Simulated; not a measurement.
# SiI3Mn, PBE: a self-consistent calculation at fixed positions

Program: an electronic-structure code (development build), plane waves with its own PAW datasets. The cell is a known structure type with other elements put in, then strained and with its atoms displaced. It was generated, and needn't be a real material.

## Input

Lengths are in Å, energies in eV and positions fractional. Keys for the starting density, mixing and convergence are left out.

```yaml
crystal:
  lattice:
    - [6.131647, -0.067008, 0.112932]
    - [-0.067008, 6.117609, -0.020268]
    - [0.112932, -0.020268, 6.301961]
  atoms:
    - { symbol: Si, position: [0.494334, 0.511275, 0.500085] }
    - { symbol: I, position: [0.008208, 0.506803, 0.508386] }
    - { symbol: I, position: [0.497929, 0.988787, 0.499933] }
    - { symbol: I, position: [0.507874, 0.490672, 0.006445] }
    - { symbol: Mn, position: [0.986726, 0.997676, 0.994205] }
kpoints:
  mp_grid: { grid: [3, 3, 3], shift: [0.5, 0.0, 0.5] }
magnetization:
  spin_polarized: false
scf:
  occupations: { method: fermi_dirac }
  lower_state_search: "off"
hamiltonian:
  pseudopotentials: { kind: paw }
  xc: pbe
basis:
  ecutwfc: 420
```

## Result

- Free energy: -27066.4813 eV per cell, -5413.2963 eV per atom (its zero depends on the PAW datasets)
- Energy extrapolated to zero smearing: -27066.1278 eV per cell
- Valence electrons: 70
- k-points at the start of the run: 14
- Spin: not polarised

Electrons near each atom are the smooth valence density's integral over a sphere (radii in Å: Si 1.40, I 1.40, Mn 1.40). The spheres may overlap, only waves up to 11 Å⁻¹ are summed, and the values aren't ionic charges.

| Atom | Electrons |
|---|---|
| Si 1 | 2.58 |
| I 2 | 15.03 |
| I 3 | 15.01 |
| I 4 | 15.02 |
| Mn 5 | 13.57 |

Long-wave Fourier components of the smooth valence density, as its integral over the cell times exp(-iG·r), in electrons:

| h k l | d, Å | Re | Im |
|---|---|---|---|
| 0 0 1 | 6.299 | -4.33 | 0.67 |
| 1 0 0 | 6.128 | -4.28 | 0.79 |
| 0 1 0 | 6.116 | -4.25 | 1.19 |
| 1 0 1 | 4.474 | 1.04 | 4.29 |
| 0 1 -1 | 4.401 | 1.13 | -2.49 |
| 1 -1 0 | 4.377 | 0.94 | 0.52 |
| 0 1 1 | 4.375 | 1.00 | -1.92 |
| 1 0 -1 | 4.315 | 1.00 | 0.91 |
| 1 1 0 | 4.283 | 1.09 | 1.39 |
| 1 -1 1 | 3.646 | 44.9 | -2.09 |
| 1 1 1 | 3.577 | 44.3 | 0.47 |
| 1 -1 -1 | 3.545 | 44.3 | -0.73 |
| 1 1 -1 | 3.507 | 44.0 | 1.78 |
| 0 0 2 | 3.149 | 43.2 | -1.18 |

This state isn't known to be the ground state.
